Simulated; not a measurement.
# Cd6Ge2, a composed functional: a self-consistent calculation at fixed positions

Program: an electronic-structure code (development build), plane waves with its own PAW datasets. The cell is a known structure type with other elements put in, at an estimated volume. It was generated, and needn't be a real material.

## Input

Lengths are in Å, energies in eV and positions fractional. Keys for the starting density, mixing and convergence are left out.

```yaml
crystal:
  lattice:
    - [6.169518, 0.0, 0.0]
    - [0.0, 4.941611, 0.0]
    - [0.0, 0.0, 5.359356]
  atoms:
    - { symbol: Cd, position: [0.0, 0.25, 0.6631] }
    - { symbol: Cd, position: [0.5, 0.25, 0.6631] }
    - { symbol: Cd, position: [0.5, 0.75, 0.3369] }
    - { symbol: Cd, position: [0.0, 0.75, 0.3369] }
    - { symbol: Cd, position: [0.25, 0.75, 0.8277] }
    - { symbol: Cd, position: [0.75, 0.25, 0.1723] }
    - { symbol: Ge, position: [0.25, 0.25, 0.1687] }
    - { symbol: Ge, position: [0.75, 0.75, 0.8313] }
kpoints:
  mp_grid: { grid: [3, 4, 4], shift: [0.5, 0.5, 0.5] }
magnetization:
  spin_polarized: false
scf:
  occupations: { method: fermi_dirac }
  lower_state_search: "off"
hamiltonian:
  pseudopotentials: { kind: paw }
  xc:
    exchange: { pbe: { weight: 1.0, kappa: 0.913, mu: 0.1002 } }
    correlation: pbe
basis:
  ecutwfc: 420
```

## Result

- Free energy: -57402.2279 eV per cell, -7175.2785 eV per atom (its zero depends on the PAW datasets)
- Energy extrapolated to zero smearing: -57402.1864 eV per cell
- Valence electrons: 148
- k-points at the start of the run: 8
- Spin: not polarised

Electrons near each atom are the smooth valence density's integral over a sphere (radii in Å: Cd 1.40, Ge 1.40). The spheres may overlap, only waves up to 11 Å⁻¹ are summed, and the values aren't ionic charges.

| Atom | Electrons |
|---|---|
| Cd 1 | 18.76 |
| Cd 2 | 18.76 |
| Cd 3 | 18.76 |
| Cd 4 | 18.76 |
| Cd 5 | 18.74 |
| Cd 6 | 18.74 |
| Ge 7 | 12.69 |
| Ge 8 | 12.69 |

Long-wave Fourier components of the smooth valence density, as its integral over the cell times exp(-iG·r), in electrons:

| h k l | d, Å | Re | Im |
|---|---|---|---|
| 0 0 1 | 5.359 | -7.86 | 0.00 |
| 1 0 1 | 4.046 | 8.50 | 0.00 |
| 1 0 -1 | 4.046 | -8.50 | 0.00 |
| 1 1 0 | 3.857 | 9.11 | 0.00 |
| 1 -1 0 | 3.857 | -9.11 | 0.00 |
| 0 1 1 | 3.633 | 6.29 | 0.00 |
| 0 1 -1 | 3.633 | -6.29 | 0.00 |
| 1 1 1 | 3.131 | 3.32 | 0.00 |
| 1 1 -1 | 3.131 | 3.32 | 0.00 |
| 1 -1 1 | 3.131 | -3.32 | 0.00 |
| 1 -1 -1 | 3.131 | -3.32 | 0.00 |
| 2 0 0 | 3.085 | 7.80 | 0.00 |
| 0 0 2 | 2.680 | -45.9 | 0.00 |
| 2 0 1 | 2.674 | -45.9 | 0.00 |

This state isn't known to be the ground state.
